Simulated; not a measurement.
# Ge2Re2Tm, a composed functional: a self-consistent calculation at fixed positions

Program: an electronic-structure code (development build), plane waves with its own PAW datasets. The cell is a known structure type with other elements put in, at an estimated volume. It was generated, and needn't be a real material.

## Input

Lengths are in Å, energies in eV and positions fractional. Keys for the starting density, mixing and convergence are left out.

```yaml
crystal:
  lattice:
    - [2.058608, 3.565612, 0.0]
    - [-2.058608, 3.565612, 0.0]
    - [0.0, 0.0, 6.719579]
  atoms:
    - { symbol: Ge, position: [0.3333, 0.3334, 0.27192] }
    - { symbol: Ge, position: [0.6667, 0.6666, 0.72808] }
    - { symbol: Re, position: [0.3333, 0.3334, 0.6387] }
    - { symbol: Re, position: [0.6667, 0.6666, 0.3613] }
    - { symbol: Tm, position: [0.0, 0.0, 0.0] }
kpoints:
  mp_grid: { grid: [3, 3, 2], shift: [0, 0, 0] }
magnetization:
  spin_polarized: false
scf:
  occupations: { method: fermi_dirac }
hamiltonian:
  pseudopotentials: { kind: paw }
  xc:
    exchange: pbe
    correlation: pbe
    exx: { coeff: 0.457, omega: 0.236 }
basis:
  ecutwfc: 420
```

## Result

The hybrid ran on the mesh above. Its free energy and density were then corrected to a 5×5×3 mesh, by adding the change that a PBE run showed between the two meshes.

- Free energy: -43241.3592 eV per cell, -8648.2718 eV per atom (its zero depends on the PAW datasets)
- Valence electrons: 81
- k-points at the start of the run: 8
- Spin: not polarised

Electrons near each atom are the smooth valence density's integral over a sphere (radii in Å: Ge 1.40, Re 1.40, Tm 1.40). The spheres may overlap, only waves up to 11 Å⁻¹ are summed, and the values aren't ionic charges.

| Atom | Electrons |
|---|---|
| Ge 1 | 13.63 |
| Ge 2 | 13.63 |
| Re 3 | 13.71 |
| Re 4 | 13.71 |
| Tm 5 | 20.56 |

Long-wave Fourier components of the smooth valence density, as its integral over the cell times exp(-iG·r), in electrons:

| h k l | d, Å | Re | Im |
|---|---|---|---|
| 0 0 1 | 6.720 | 0.31 | 0.00 |
| 0 1 0 | 3.566 | -3.30 | 0.00 |
| 1 1 0 | 3.566 | -3.33 | 0.00 |
| 1 0 0 | 3.566 | -3.33 | 0.00 |
| 0 0 2 | 3.360 | -6.59 | 0.00 |
| 0 1 1 | 3.150 | 17.2 | 0.00 |
| 0 1 -1 | 3.150 | 28.4 | 0.00 |
| 1 1 1 | 3.150 | 28.4 | 0.00 |
| 1 1 -1 | 3.150 | 17.2 | 0.00 |
| 1 0 1 | 3.150 | 17.2 | 0.00 |
| 1 0 -1 | 3.150 | 28.4 | 0.00 |
| 0 1 2 | 2.445 | 16.3 | 0.00 |
| 0 1 -2 | 2.445 | 29.4 | 0.00 |
| 1 0 2 | 2.445 | 16.3 | 0.00 |

This state isn't known to be the ground state.
